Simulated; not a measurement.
# KAgPS4, PBE: a self-consistent calculation at fixed positions

Program: an electronic-structure code (development build), plane waves with its own PAW datasets. The cell is a crystal's, with a point defect. It was generated, and needn't be a real material.

## Input

Lengths are in Å, energies in eV and positions fractional. Keys for the starting density, mixing and convergence are left out.

```yaml
crystal:
  lattice:
    - [-3.33003, 3.229649, 4.012994]
    - [3.147518, -3.216486, 3.853778]
    - [3.345582, 3.232037, -4.002283]
  atoms:
    - { symbol: K, position: [0.503491, 0.530584, 0.008113] }
    - { symbol: Ag, position: [0.754922, 0.212312, 0.482911] }
    - { symbol: P, position: [0.034145, 0.037582, 0.996881] }
    - { symbol: S, position: [0.311366, 0.325511, 0.339454] }
    - { symbol: S, position: [0.691815, 0.065525, 0.988626] }
    - { symbol: S, position: [0.949759, 0.941485, 0.612301] }
    - { symbol: S, position: [0.01637, 0.675439, 0.973402] }
kpoints:
  mp_grid: { grid: [4, 4, 4], shift: [0.0, 0.0, 0.0] }
magnetization:
  spin_polarized: false
scf:
  occupations: { method: fermi_dirac }
  lower_state_search: "off"
hamiltonian:
  pseudopotentials: { kind: paw }
  xc: pbe
basis:
  ecutwfc: 420
```

## Result

- Free energy: -13494.1000 eV per cell, -1927.7286 eV per atom (its zero depends on the PAW datasets)
- Energy extrapolated to zero smearing: -13494.0469 eV per cell
- Valence electrons: 57
- k-points at the start of the run: 36
- Spin: not polarised

Electrons near each atom are the smooth valence density's integral over a sphere (radii in Å: K 1.40, Ag 1.40, P 1.39, S 1.32). The spheres may overlap, only waves up to 11 Å⁻¹ are summed, and the values aren't ionic charges.

| Atom | Electrons |
|---|---|
| K 1 | 7.87 |
| Ag 2 | 18.06 |
| P 3 | 6.16 |
| S 4 | 5.74 |
| S 5 | 5.36 |
| S 6 | 5.60 |
| S 7 | 5.41 |

Long-wave Fourier components of the smooth valence density, as its integral over the cell times exp(-iG·r), in electrons:

| h k l | d, Å | Re | Im |
|---|---|---|---|
| 1 0 -1 | 5.121 | -0.84 | -16.9 |
| 1 0 0 | 5.000 | 2.21 | 16.5 |
| 0 1 -1 | 4.983 | -0.84 | 14.7 |
| 0 1 0 | 4.894 | 4.31 | -15.1 |
| 0 0 1 | 4.590 | -2.88 | -1.82 |
| 1 -1 0 | 4.567 | -2.35 | 4.96 |
| 1 1 -1 | 3.930 | -8.27 | -3.41 |
| 1 -1 -1 | 3.244 | 11.6 | -3.06 |
| 1 -1 1 | 3.231 | 13.6 | -2.78 |
| 2 0 -1 | 3.032 | 18.3 | -10.7 |
| 1 1 -2 | 3.031 | 21.0 | 6.81 |
| 1 1 0 | 2.942 | 17.9 | 9.10 |
| 0 2 -1 | 2.929 | 16.1 | -6.43 |
| 1 0 -2 | 2.761 | -0.77 | 16.0 |

This state isn't known to be the ground state.
